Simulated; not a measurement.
# Tl4Cl4, r2SCAN: a self-consistent calculation at fixed positions

Program: an electronic-structure code (development build), plane waves with its own PAW datasets. The cell is strained, with displaced atoms. It was generated, and needn't be a real material. It carries a charge of -2 e.

## Input

Lengths are in Å, energies in eV and positions fractional. Keys for the starting density, mixing and convergence are left out.

```yaml
crystal:
  lattice:
    - [3.630893, 3.634095, -3.929964]
    - [-4.04297, 3.995554, 3.879345]
    - [4.253359, -0.231348, 4.321081]
  atoms:
    - { symbol: Tl, position: [0.983852, 0.014933, 0.018481] }
    - { symbol: Tl, position: [0.492537, 0.510042, 0.017764] }
    - { symbol: Tl, position: [0.706843, 0.230239, 0.488847] }
    - { symbol: Tl, position: [0.224756, 0.743942, 0.449954] }
    - { symbol: Cl, position: [0.246803, 0.26406, 0.54732] }
    - { symbol: Cl, position: [0.768611, 0.793548, 0.498939] }
    - { symbol: Cl, position: [0.528832, 0.979103, 0.97767] }
    - { symbol: Cl, position: [0.97694, 0.516692, 0.049454] }
kpoints:
  mp_grid: { grid: [3, 3, 3], shift: [0.5, 0.0, 0.5] }
magnetization:
  spin_polarized: false
scf:
  occupations: { method: fermi_dirac }
  lower_state_search: "off"
hamiltonian:
  pseudopotentials: { kind: paw }
  xc: r2scan
total_charge: -2
basis:
  ecutwfc: 500
```

## Result

- Free energy: -50163.7042 eV per cell, -6270.4630 eV per atom (its zero depends on the PAW datasets)
- Energy extrapolated to zero smearing: -50163.6302 eV per cell
- Valence electrons: 82
- k-points at the start of the run: 14
- Spin: not polarised

Electrons near each atom are the smooth valence density's integral over a sphere (radii in Å: Tl 1.40, Cl 1.28). The spheres may overlap, only waves up to 11 Å⁻¹ are summed, and the values aren't ionic charges.

| Atom | Electrons |
|---|---|
| Tl 1 | 11.22 |
| Tl 2 | 11.22 |
| Tl 3 | 11.22 |
| Tl 4 | 11.24 |
| Cl 5 | 6.22 |
| Cl 6 | 6.22 |
| Cl 7 | 6.23 |
| Cl 8 | 6.23 |

Long-wave Fourier components of the smooth valence density, as the integral over the cell of the density times exp(-iG·r), in electrons:

| h k l | d, Å | Re | Im |
|---|---|---|---|
| 0 1 0 | 6.446 | 1.99 | 0.98 |
| 1 0 0 | 6.050 | -0.39 | 2.18 |
| 0 0 1 | 6.047 | 0.28 | -5.82 |
| 1 -1 0 | 5.464 | 0.30 | 2.24 |
| 0 1 -1 | 4.541 | -5.51 | -0.91 |
| 1 0 -1 | 4.451 | 0.73 | 4.30 |
| 0 1 1 | 4.290 | 2.12 | 3.24 |
| 1 0 1 | 4.122 | -0.36 | -0.75 |
| 1 -1 -1 | 4.097 | 17.1 | 0.54 |
| 1 -1 1 | 4.013 | 15.2 | 7.53 |
| 1 1 0 | 3.799 | 14.9 | 6.93 |
| 1 -2 0 | 3.375 | 0.39 | 4.33 |
| 1 1 -1 | 3.342 | 0.26 | -1.13 |
| 0 2 0 | 3.223 | 0.47 | -1.75 |

This state isn't known to be the ground state.
